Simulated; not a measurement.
# Zn4Se4, r2SCAN: a self-consistent calculation at fixed positions

Program: an electronic-structure code (development build), plane waves with its own PAW datasets. The cell is strained, with displaced atoms. It was generated, and needn't be a real material.

## Input

Lengths are in Å, energies in eV and positions fractional. Keys for the starting density, mixing and convergence are left out.

```yaml
crystal:
  lattice:
    - [6.11346, 3.5367, 0.009511]
    - [-2.03629, 3.534051, 0.002499]
    - [2.044337, 3.543431, 6.688248]
  atoms:
    - { symbol: Zn, position: [0.200496, 0.495827, 0.98474] }
    - { symbol: Zn, position: [0.688339, 0.006381, 0.976316] }
    - { symbol: Zn, position: [0.062753, 0.794007, 0.496552] }
    - { symbol: Zn, position: [0.641206, 0.247459, 0.510448] }
    - { symbol: Se, position: [0.425903, 0.759677, 0.405986] }
    - { symbol: Se, position: [0.976324, 0.343202, 0.380648] }
    - { symbol: Se, position: [0.403547, 0.039624, 0.894194] }
    - { symbol: Se, position: [0.899024, 0.493462, 0.919752] }
kpoints:
  mp_grid: { grid: [3, 5, 3], shift: [0.5, 0.5, 0.0] }
magnetization:
  spin_polarized: false
scf:
  occupations: { method: fermi_dirac }
  lower_state_search: "off"
hamiltonian:
  pseudopotentials: { kind: paw }
  xc: r2scan
basis:
  ecutwfc: 500
```

## Result

- Free energy: -35219.8371 eV per cell, -4402.4796 eV per atom (its zero depends on the PAW datasets)
- Energy extrapolated to zero smearing: -35219.8371 eV per cell
- Valence electrons: 112
- k-points at the start of the run: 23
- Spin: not polarised

Electrons near each atom are the smooth valence density's integral over a sphere (radii in Å: Zn 1.40, Se 1.40). The spheres may overlap, only waves up to 11 Å⁻¹ are summed, and the values aren't ionic charges.

| Atom | Electrons |
|---|---|
| Zn 1 | 11.28 |
| Zn 2 | 11.27 |
| Zn 3 | 11.28 |
| Zn 4 | 11.33 |
| Se 5 | 15.00 |
| Se 6 | 15.37 |
| Se 7 | 15.20 |
| Se 8 | 15.14 |

Long-wave Fourier components of the smooth valence density, as its integral over the cell times exp(-iG·r), in electrons:

| h k l | d, Å | Re | Im |
|---|---|---|---|
| 0 0 1 | 6.682 | 1.24 | 1.05 |
| 1 0 1 | 6.251 | -5.02 | -4.67 |
| 1 0 0 | 6.237 | 3.39 | -0.14 |
| 0 1 1 | 3.902 | 3.16 | 0.26 |
| 0 1 0 | 3.900 | -3.86 | -2.55 |
| 1 0 2 | 3.772 | 5.96 | 4.53 |
| 1 0 -1 | 3.763 | -0.43 | 4.68 |
| 1 1 1 | 3.535 | -45.6 | 0.21 |
| 2 0 1 | 3.531 | -29.0 | 2.58 |
| 1 -1 0 | 3.529 | -46.5 | 5.88 |
| 0 0 2 | 3.341 | 49.0 | 47.1 |
| 1 1 2 | 3.128 | 26.3 | -1.75 |
| 2 0 2 | 3.126 | -31.4 | 7.71 |
| 1 1 0 | 3.121 | -13.4 | -2.99 |

This state isn't known to be the ground state.
